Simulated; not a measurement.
# Pd2Dy, r2SCAN: a self-consistent calculation at fixed positions

Program: an electronic-structure code (development build), plane waves with its own PAW datasets. The cell is disordered. It was generated, and needn't be a real material.

## Input

Lengths are in Å, energies in eV and positions fractional. Keys for the starting density, mixing and convergence are left out.

```yaml
crystal:
  lattice:
    - [4.615528, -0.008712, -0.665158]
    - [-0.468704, 3.547719, 0.484763]
    - [-0.049926, 0.290782, 5.071595]
  atoms:
    - { symbol: Pd, position: [0.583232, 0.672093, 0.837749] }
    - { symbol: Pd, position: [0.903978, 0.327831, 0.555405] }
    - { symbol: Dy, position: [0.176475, 0.000424, 0.14164] }
kpoints:
  mp_grid: { grid: [4, 5, 4], shift: [0.5, 0.0, 0.0] }
magnetization:
  spin_polarized: false
scf:
  occupations: { method: fermi_dirac, width: 0.013 }
  lower_state_search: standard
hamiltonian:
  pseudopotentials: { kind: paw }
  xc: r2scan
basis:
  ecutwfc: 500
```

## Result

- Free energy: -24584.8321 eV per cell, -8194.9440 eV per atom (its zero depends on the PAW datasets)
- Energy extrapolated to zero smearing: -24584.8209 eV per cell
- Valence electrons: 56
- k-points at the start of the run: 40
- Spin: not polarised

Electrons near each atom are the smooth valence density's integral over a sphere (radii in Å: Pd 1.40, Dy 1.40). The spheres may overlap, only waves up to 11 Å⁻¹ are summed, and the values aren't ionic charges.

| Atom | Electrons |
|---|---|
| Pd 1 | 17.10 |
| Pd 2 | 17.10 |
| Dy 3 | 17.66 |

Long-wave Fourier components of the smooth valence density, as its integral over the cell times exp(-iG·r), in electrons:

| h k l | d, Å | Re | Im |
|---|---|---|---|
| 0 0 1 | 4.946 | 3.89 | 5.60 |
| 1 0 0 | 4.573 | 6.41 | 1.73 |
| 1 0 -1 | 3.594 | 5.54 | -0.56 |
| 0 1 0 | 3.517 | 1.61 | -0.04 |
| 1 0 1 | 3.163 | -27.8 | -20.7 |
| 0 1 1 | 3.133 | 5.07 | -1.20 |
| 1 -1 0 | 2.972 | 5.19 | 0.29 |
| 1 -1 -1 | 2.851 | 33.0 | -9.05 |
| 0 1 -1 | 2.658 | 14.1 | 28.4 |
| 1 1 0 | 2.635 | 5.90 | -31.0 |
| 0 0 2 | 2.473 | 0.91 | -8.14 |
| 1 1 1 | 2.381 | 5.56 | -5.62 |
| 1 -1 1 | 2.323 | 1.86 | -6.95 |
| 1 0 -2 | 2.301 | 17.8 | 19.9 |

This state isn't known to be the ground state.
